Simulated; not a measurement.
# F6CoSnIr, a composed functional: a self-consistent calculation at fixed positions

Program: an electronic-structure code (development build), plane waves with its own PAW datasets. The cell is a crystal's, with a point defect. It was generated, and needn't be a real material.

## Input

Lengths are in Å, energies in eV and positions fractional. Keys for the starting density, mixing and convergence are left out.

```yaml
crystal:
  lattice:
    - [5.387671, -0.008413, 0.060806]
    - [-2.701122, 4.834495, 0.131908]
    - [0.059051, -3.053149, 4.832229]
  atoms:
    - { symbol: F, position: [0.44418, 0.227739, 0.256995] }
    - { symbol: F, position: [0.053904, 0.481226, 0.235764] }
    - { symbol: F, position: [0.83003, 0.861369, 0.24067] }
    - { symbol: F, position: [0.562284, 0.742671, 0.754022] }
    - { symbol: F, position: [0.980144, 0.552169, 0.769222] }
    - { symbol: F, position: [0.203323, 0.165756, 0.743733] }
    - { symbol: Co, position: [0.548238, 0.053296, 0.533676] }
    - { symbol: Sn, position: [0.022478, 0.004177, 0.004604] }
    - { symbol: Ir, position: [0.420645, 0.689056, 0.034833] }
kpoints:
  mp_grid: { grid: [4, 4, 4], shift: [0.0, 0.0, 0.0] }
magnetization:
  spin_polarized: false
scf:
  occupations: { method: fermi_dirac, width: 0.131 }
  lower_state_search: "off"
hamiltonian:
  pseudopotentials: { kind: paw }
  xc:
    exchange: { pbe: { weight: 1.0, kappa: 0.933, mu: 0.2199 } }
    correlation: lda
basis:
  ecutwfc: 420
```

## Result

- Free energy: -28171.8490 eV per cell, -3130.2054 eV per atom (its zero depends on the PAW datasets)
- Energy extrapolated to zero smearing: -28171.5364 eV per cell
- Valence electrons: 90
- k-points at the start of the run: 36
- Spin: not polarised

Electrons near each atom are the smooth valence density's integral over a sphere (radii in Å: F 0.96, Co 1.39, Sn 1.40, Ir 1.40). The spheres may overlap, only waves up to 11 Å⁻¹ are summed, and the values aren't ionic charges.

| Atom | Electrons |
|---|---|
| F 1 | 6.67 |
| F 2 | 6.65 |
| F 3 | 6.79 |
| F 4 | 6.80 |
| F 5 | 6.68 |
| F 6 | 6.72 |
| Co 7 | 15.94 |
| Sn 8 | 12.45 |
| Ir 9 | 16.06 |

Long-wave Fourier components of the smooth valence density, as its integral over the cell times exp(-iG·r), in electrons:

| h k l | d, Å | Re | Im |
|---|---|---|---|
| 0 0 1 | 4.931 | 10.8 | -0.42 |
| 1 0 0 | 4.544 | -9.79 | -5.01 |
| 1 -1 0 | 4.506 | -0.84 | 10.5 |
| 0 1 -1 | 4.496 | -7.54 | 15.3 |
| 0 1 0 | 4.170 | 14.3 | 7.34 |
| 1 -1 1 | 3.950 | 20.1 | 10.0 |
| 1 0 -1 | 3.873 | 11.8 | -9.01 |
| 1 0 1 | 2.982 | 14.1 | -10.1 |
| 1 -1 -1 | 2.928 | 19.0 | 10.6 |
| 0 1 -2 | 2.844 | 16.7 | 7.96 |
| 1 -2 1 | 2.766 | 17.6 | -5.14 |
| 1 1 -1 | 2.755 | 7.36 | -8.94 |
| 2 -1 0 | 2.693 | 11.2 | -10.9 |
| 0 1 1 | 2.601 | -9.16 | 13.5 |

This state isn't known to be the ground state.
